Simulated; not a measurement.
# Se6Cl2Ag2Bi4Te, PBE: a self-consistent calculation at fixed positions

Program: an electronic-structure code (development build), plane waves with its own PAW datasets. The cell is a crystal's, with a point defect. It was generated, and needn't be a real material.

## Input

Lengths are in Å, energies in eV and positions fractional. Keys for the starting density, mixing and convergence are left out.

```yaml
crystal:
  lattice:
    - [7.98783, 0.032618, 0.115777]
    - [0.016799, 4.184113, 0.076754]
    - [-2.573889, 0.19063, 10.901564]
  atoms:
    - { symbol: Se, position: [0.062285, 0.2434, 0.154588] }
    - { symbol: Se, position: [0.945272, 0.767366, 0.843419] }
    - { symbol: Se, position: [0.204509, 0.266938, 0.674231] }
    - { symbol: Se, position: [0.808348, 0.730617, 0.337414] }
    - { symbol: Cl, position: [0.591276, 0.248905, 0.902746] }
    - { symbol: Cl, position: [0.414616, 0.745465, 0.106894] }
    - { symbol: Ag, position: [0.055557, 0.243116, 0.425708] }
    - { symbol: Ag, position: [0.94126, 0.743219, 0.584693] }
    - { symbol: Se, position: [0.682517, 0.272822, 0.592831] }
    - { symbol: Se, position: [0.315374, 0.771115, 0.419043] }
    - { symbol: Bi, position: [0.538481, 0.247495, 0.340405] }
    - { symbol: Bi, position: [0.461144, 0.745561, 0.647455] }
    - { symbol: Bi, position: [0.187074, 0.254271, 0.931847] }
    - { symbol: Bi, position: [0.810195, 0.756487, 0.06421] }
    - { symbol: Te, position: [0.557805, 0.263199, 0.088395] }
kpoints:
  mp_grid: { grid: [3, 4, 2], shift: [0.5, 0.5, 0.0] }
magnetization:
  spin_polarized: true
scf:
  occupations: { method: fermi_dirac, width: 0.0141 }
hamiltonian:
  pseudopotentials: { kind: paw }
  xc: pbe
total_charge: 1
basis:
  ecutwfc: 420
```

## Result

- Free energy: -106730.3801 eV per cell, -7115.3587 eV per atom (its zero depends on the PAW datasets)
- Energy extrapolated to zero smearing: -106730.3762 eV per cell
- Valence electrons: 223
- k-points at the start of the run: 12
- Spin: collinear, with every site's spin moment under 0.01 μB

Electrons near each atom are the smooth valence density's integral over a sphere (radii in Å: Se 1.40, Cl 1.28, Ag 1.40, Bi 1.40, Te 1.40). The spheres may overlap, only waves up to 11 Å⁻¹ are summed, and the values aren't ionic charges.

| Atom | Electrons |
|---|---|
| Se 1 | 14.85 |
| Se 2 | 14.88 |
| Se 3 | 14.93 |
| Se 4 | 14.91 |
| Cl 5 | 6.41 |
| Cl 6 | 6.40 |
| Ag 7 | 17.88 |
| Ag 8 | 17.88 |
| Se 9 | 14.92 |
| Se 10 | 14.98 |
| Bi 11 | 12.68 |
| Bi 12 | 12.72 |
| Bi 13 | 12.65 |
| Bi 14 | 12.73 |
| Te 15 | 14.55 |

Long-wave Fourier components of the smooth valence density, as its integral over the cell times exp(-iG·r), in electrons:

| h k l | d, Å | Re | Im |
|---|---|---|---|
| 0 0 1 | 10.932 | -23.3 | -5.94 |
| 1 0 0 | 7.800 | 18.7 | 4.61 |
| 1 0 -1 | 7.118 | -13.4 | -3.60 |
| 1 0 1 | 5.786 | 4.68 | 11.6 |
| 0 0 2 | 5.466 | 22.4 | -13.6 |
| 1 0 -2 | 5.014 | -6.70 | -10.5 |
| 0 1 0 | 4.182 | -2.18 | -11.9 |
| 1 0 2 | 4.081 | 11.0 | 13.6 |
| 0 1 1 | 3.954 | -7.07 | -13.0 |
| 2 0 -1 | 3.953 | 3.92 | -3.41 |
| 2 0 0 | 3.900 | 19.8 | -6.88 |
| 0 1 -1 | 3.859 | 10.6 | -9.61 |
| 1 1 0 | 3.711 | -22.3 | 8.14 |
| 1 -1 0 | 3.661 | 26.1 | -13.9 |

This state isn't known to be the ground state.
